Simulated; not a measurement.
# ISr2N, LDA: a self-consistent calculation at fixed positions

Program: an electronic-structure code (development build), plane waves with its own PAW datasets. The cell is disordered. It was generated, and needn't be a real material.

## Input

Lengths are in Å, energies in eV and positions fractional. Keys for the starting density, mixing and convergence are left out.

```yaml
crystal:
  lattice:
    - [5.181969, 0.030037, -0.162214]
    - [0.255129, 5.27813, 0.401364]
    - [-0.08201, 0.680492, 4.534428]
  atoms:
    - { symbol: I, position: [0.997996, 0.848499, 0.868473] }
    - { symbol: Sr, position: [0.482754, 0.754392, 0.48051] }
    - { symbol: Sr, position: [0.886519, 0.281136, 0.246026] }
    - { symbol: "N", position: [0.368073, 0.244497, 0.563217] }
kpoints:
  mp_grid: { grid: [4, 4, 4], shift: [0.0, 0.5, 0.5] }
magnetization:
  spin_polarized: false
scf:
  occupations: { method: fermi_dirac, width: 0.0472 }
  lower_state_search: "off"
hamiltonian:
  pseudopotentials: { kind: paw }
  xc: lda
basis:
  ecutwfc: 420
```

## Result

- Free energy: -14619.6804 eV per cell, -3654.9201 eV per atom (its zero depends on the PAW datasets)
- Energy extrapolated to zero smearing: -14619.6796 eV per cell
- Valence electrons: 42
- k-points at the start of the run: 32
- Spin: not polarised

Electrons near each atom are the smooth valence density's integral over a sphere (radii in Å: I 1.40, Sr 1.40, N 1.02). The spheres may overlap, only waves up to 11 Å⁻¹ are summed, and the values aren't ionic charges.

| Atom | Electrons |
|---|---|
| I 1 | 15.17 |
| Sr 2 | 8.05 |
| Sr 3 | 8.03 |
| N 4 | 4.41 |

Long-wave Fourier components of the smooth valence density, as its integral over the cell times exp(-iG·r), in electrons:

| h k l | d, Å | Re | Im |
|---|---|---|---|
| 1 0 0 | 5.168 | 8.98 | 0.58 |
| 0 1 0 | 5.157 | 7.01 | 6.67 |
| 0 0 1 | 4.463 | -1.64 | 4.01 |
| 0 1 1 | 3.828 | -6.33 | 10.9 |
| 1 1 0 | 3.773 | 6.98 | 1.84 |
| 1 -1 0 | 3.539 | 4.56 | -3.24 |
| 1 0 -1 | 3.485 | 11.3 | -0.46 |
| 1 0 1 | 3.280 | 19.1 | 7.09 |
| 1 -1 -1 | 3.083 | -8.17 | -17.3 |
| 1 1 1 | 3.069 | -5.79 | 9.14 |
| 0 1 -1 | 3.052 | 12.7 | -1.27 |
| 1 1 -1 | 2.725 | 15.9 | 6.48 |
| 2 0 0 | 2.584 | 12.8 | 7.68 |
| 0 2 0 | 2.579 | -13.0 | 9.73 |

This state isn't known to be the ground state.
